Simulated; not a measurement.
# Br2H4, a composed functional: a self-consistent calculation at fixed positions

Program: an electronic-structure code (development build), plane waves with its own PAW datasets. The cell is a known structure type with other elements put in, then strained and with its atoms displaced. It was generated, and needn't be a real material.

## Input

Lengths are in Å, energies in eV and positions fractional. Keys for the starting density, mixing and convergence are left out.

```yaml
crystal:
  lattice:
    - [5.413655, 0.058548, -0.023357]
    - [0.058548, 5.444071, -0.006092]
    - [-0.015465, -0.004034, 3.586637]
  atoms:
    - { symbol: Br, position: [0.003898, 0.989772, 0.016164] }
    - { symbol: Br, position: [0.496182, 0.511541, 0.4841] }
    - { symbol: H, position: [0.296713, 0.298325, 0.982373] }
    - { symbol: H, position: [0.201615, 0.809746, 0.488515] }
    - { symbol: H, position: [0.702364, 0.676512, 0.027836] }
    - { symbol: H, position: [0.806999, 0.197546, 0.49262] }
kpoints:
  mp_grid: { grid: [4, 4, 5], shift: [0.5, 0.0, 0.0] }
magnetization:
  spin_polarized: false
scf:
  occupations: { method: fermi_dirac }
  lower_state_search: "off"
hamiltonian:
  pseudopotentials: { kind: paw }
  xc:
    exchange: { pbe: { weight: 1.0, kappa: 0.73, mu: 0.2007 } }
    correlation: pbe
basis:
  ecutwfc: 420
```

## Result

- Free energy: -5601.3645 eV per cell, -933.5608 eV per atom (its zero depends on the PAW datasets)
- Energy extrapolated to zero smearing: -5601.3021 eV per cell
- Valence electrons: 18
- k-points at the start of the run: 40
- Spin: not polarised

Electrons near each atom are the smooth valence density's integral over a sphere (radii in Å: Br 1.40, H 0.66). The spheres may overlap, only waves up to 11 Å⁻¹ are summed, and the values aren't ionic charges.

| Atom | Electrons |
|---|---|
| Br 1 | 5.82 |
| Br 2 | 5.82 |
| H 3 | 0.44 |
| H 4 | 0.44 |
| H 5 | 0.44 |
| H 6 | 0.44 |

Long-wave Fourier components of the smooth valence density, as its integral over the cell times exp(-iG·r), in electrons:

| h k l | d, Å | Re | Im |
|---|---|---|---|
| 0 1 0 | 5.443 | -0.05 | 0.63 |
| 1 0 0 | 5.413 | 0.05 | -0.27 |
| 1 1 0 | 3.880 | 8.31 | -0.19 |
| 1 -1 0 | 3.797 | 8.13 | -0.06 |
| 0 0 1 | 3.587 | 0.01 | -0.85 |
| 1 0 -1 | 3.002 | 4.66 | 0.00 |
| 0 1 -1 | 2.998 | 4.45 | -0.05 |
| 0 1 1 | 2.992 | 4.83 | -0.06 |
| 1 0 1 | 2.978 | 4.83 | -0.04 |
| 0 2 0 | 2.722 | 2.95 | -0.12 |
| 2 0 0 | 2.706 | 2.80 | 0.03 |
| 1 1 -1 | 2.644 | -1.65 | 0.65 |
| 1 1 1 | 2.624 | -1.80 | -0.28 |
| 1 -1 -1 | 2.613 | 1.73 | -0.06 |

This state isn't known to be the ground state.
